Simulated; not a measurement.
# Al2Se2O4Cl6, RPBE: a self-consistent calculation at fixed positions

Program: an electronic-structure code (development build), plane waves with its own PAW datasets. The cell is a known structure type with other elements put in, then strained and with its atoms displaced. It was generated, and needn't be a real material.

## Input

Lengths are in Å, energies in eV and positions fractional. Keys for the starting density, mixing and convergence are left out.

```yaml
crystal:
  lattice:
    - [6.31101, -0.09421, 0.008225]
    - [-2.577518, 7.394105, 0.053951]
    - [-2.248558, -1.37591, 7.767587]
  atoms:
    - { symbol: Al, position: [0.285231, 0.795704, 0.150776] }
    - { symbol: Al, position: [0.698389, 0.197152, 0.846413] }
    - { symbol: Se, position: [0.388418, 0.751898, 0.770924] }
    - { symbol: Se, position: [0.617683, 0.248583, 0.232468] }
    - { symbol: O, position: [0.37462, 0.764032, 0.95805] }
    - { symbol: O, position: [0.615326, 0.241015, 0.045143] }
    - { symbol: O, position: [0.579115, 0.934979, 0.770389] }
    - { symbol: O, position: [0.428676, 0.056402, 0.236487] }
    - { symbol: Cl, position: [0.455663, 0.66379, 0.356553] }
    - { symbol: Cl, position: [0.530673, 0.321979, 0.644746] }
    - { symbol: Cl, position: [0.927367, 0.719487, 0.089022] }
    - { symbol: Cl, position: [0.084275, 0.279057, 0.905709] }
    - { symbol: Cl, position: [0.093409, 0.792758, 0.631354] }
    - { symbol: Cl, position: [0.937909, 0.208216, 0.374257] }
kpoints:
  mp_grid: { grid: [3, 3, 3], shift: [0.5, 0.0, 0.0] }
magnetization:
  spin_polarized: false
scf:
  occupations: { method: fermi_dirac }
  lower_state_search: "off"
hamiltonian:
  pseudopotentials: { kind: paw }
  xc: rpbe
total_charge: 2
basis:
  ecutwfc: 420
```

## Result

- Free energy: -20813.5619 eV per cell, -1486.6830 eV per atom (its zero depends on the PAW datasets)
- Energy extrapolated to zero smearing: -20813.3307 eV per cell
- Valence electrons: 102
- k-points at the start of the run: 14
- Spin: not polarised

Electrons near each atom are the smooth valence density's integral over a sphere (radii in Å: Al 1.40, Se 1.40, O 0.95, Cl 1.28). The spheres may overlap, only waves up to 11 Å⁻¹ are summed, and the values aren't ionic charges.

| Atom | Electrons |
|---|---|
| Al 1 | 2.84 |
| Al 2 | 2.57 |
| Se 3 | 17.63 |
| Se 4 | 17.33 |
| O 5 | 5.98 |
| O 6 | 6.01 |
| O 7 | 6.01 |
| O 8 | 5.91 |
| Cl 9 | 6.07 |
| Cl 10 | 6.11 |
| Cl 11 | 6.22 |
| Cl 12 | 6.12 |
| Cl 13 | 6.26 |
| Cl 14 | 6.12 |

Long-wave Fourier components of the smooth valence density, as its integral over the cell times exp(-iG·r), in electrons:

| h k l | d, Å | Re | Im |
|---|---|---|---|
| 0 0 1 | 7.781 | 12.4 | 0.19 |
| 0 1 0 | 7.247 | 8.02 | 0.05 |
| 0 1 -1 | 5.822 | 27.7 | 0.48 |
| 1 0 0 | 5.635 | -30.3 | -1.51 |
| 1 -1 0 | 5.573 | -33.0 | 0.31 |
| 1 0 -1 | 5.437 | -20.3 | 0.81 |
| 1 -1 -1 | 4.964 | 10.2 | -0.77 |
| 0 1 1 | 4.902 | -23.3 | 1.19 |
| 1 -1 1 | 4.194 | -27.7 | -0.13 |
| 1 0 1 | 4.010 | 12.2 | -0.20 |
| 1 1 -1 | 3.918 | -17.5 | 0.91 |
| 0 0 2 | 3.891 | -24.3 | 0.85 |
| 1 1 0 | 3.810 | 19.9 | -0.04 |
| 1 0 -2 | 3.802 | 18.5 | -0.44 |

This state isn't known to be the ground state.
